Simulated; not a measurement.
# Fe2Si3, PBE: a self-consistent calculation at fixed positions

Program: an electronic-structure code (development build), plane waves with its own PAW datasets. The cell is a known structure type with other elements put in, then strained and with its atoms displaced. It was generated, and needn't be a real material.

## Input

Lengths are in Å, energies in eV and positions fractional. Keys for the starting density, mixing and convergence are left out.

```yaml
crystal:
  lattice:
    - [-0.008791, 3.644567, -0.002156]
    - [3.650037, -0.008791, 0.003438]
    - [1.81603, 1.820768, -4.867344]
  atoms:
    - { symbol: Fe, position: [0.749351, 0.255847, 0.493268] }
    - { symbol: Fe, position: [0.25743, 0.750129, 0.493226] }
    - { symbol: Si, position: [0.373516, 0.372718, 0.250991] }
    - { symbol: Si, position: [0.623692, 0.614232, 0.752361] }
    - { symbol: Si, position: [3.0e-05, 0.998215, 0.005241] }
kpoints:
  mp_grid: { grid: [5, 5, 4], shift: [0.5, 0.5, 0.5] }
magnetization:
  spin_polarized: false
scf:
  occupations: { method: fermi_dirac }
  lower_state_search: "off"
hamiltonian:
  pseudopotentials: { kind: paw }
  xc: pbe
basis:
  ecutwfc: 420
```

## Result

- Free energy: -10867.0352 eV per cell, -2173.4070 eV per atom (its zero depends on the PAW datasets)
- Energy extrapolated to zero smearing: -10866.9510 eV per cell
- Valence electrons: 44
- k-points at the start of the run: 50
- Spin: not polarised

Electrons near each atom are the smooth valence density's integral over a sphere (radii in Å: Fe 1.40, Si 1.40). The spheres may overlap, only waves up to 11 Å⁻¹ are summed, and the values aren't ionic charges.

| Atom | Electrons |
|---|---|
| Fe 1 | 16.56 |
| Fe 2 | 16.55 |
| Si 3 | 4.31 |
| Si 4 | 4.12 |
| Si 5 | 2.98 |

Long-wave Fourier components of the smooth valence density, as its integral over the cell times exp(-iG·r), in electrons:

| h k l | d, Å | Re | Im |
|---|---|---|---|
| 0 0 1 | 4.868 | -25.6 | -1.27 |
| 0 1 0 | 3.420 | -1.23 | -0.08 |
| 0 1 1 | 3.416 | -0.22 | -0.07 |
| 1 0 1 | 3.414 | -0.11 | -0.02 |
| 1 0 0 | 3.412 | -1.35 | -0.02 |
| 1 -1 0 | 2.585 | -19.0 | 0.00 |
| 1 1 1 | 2.573 | -19.0 | 0.00 |
| 0 0 2 | 2.434 | 19.4 | 1.70 |
| 0 1 -1 | 2.428 | 1.49 | 0.03 |
| 1 0 2 | 2.425 | 0.63 | -0.06 |
| 0 1 2 | 2.423 | 0.78 | -0.02 |
| 1 0 -1 | 2.422 | 1.64 | -0.01 |
| 1 -1 1 | 2.285 | 19.1 | 0.75 |
| 1 -1 -1 | 2.281 | 19.1 | -0.84 |

This state isn't known to be the ground state.
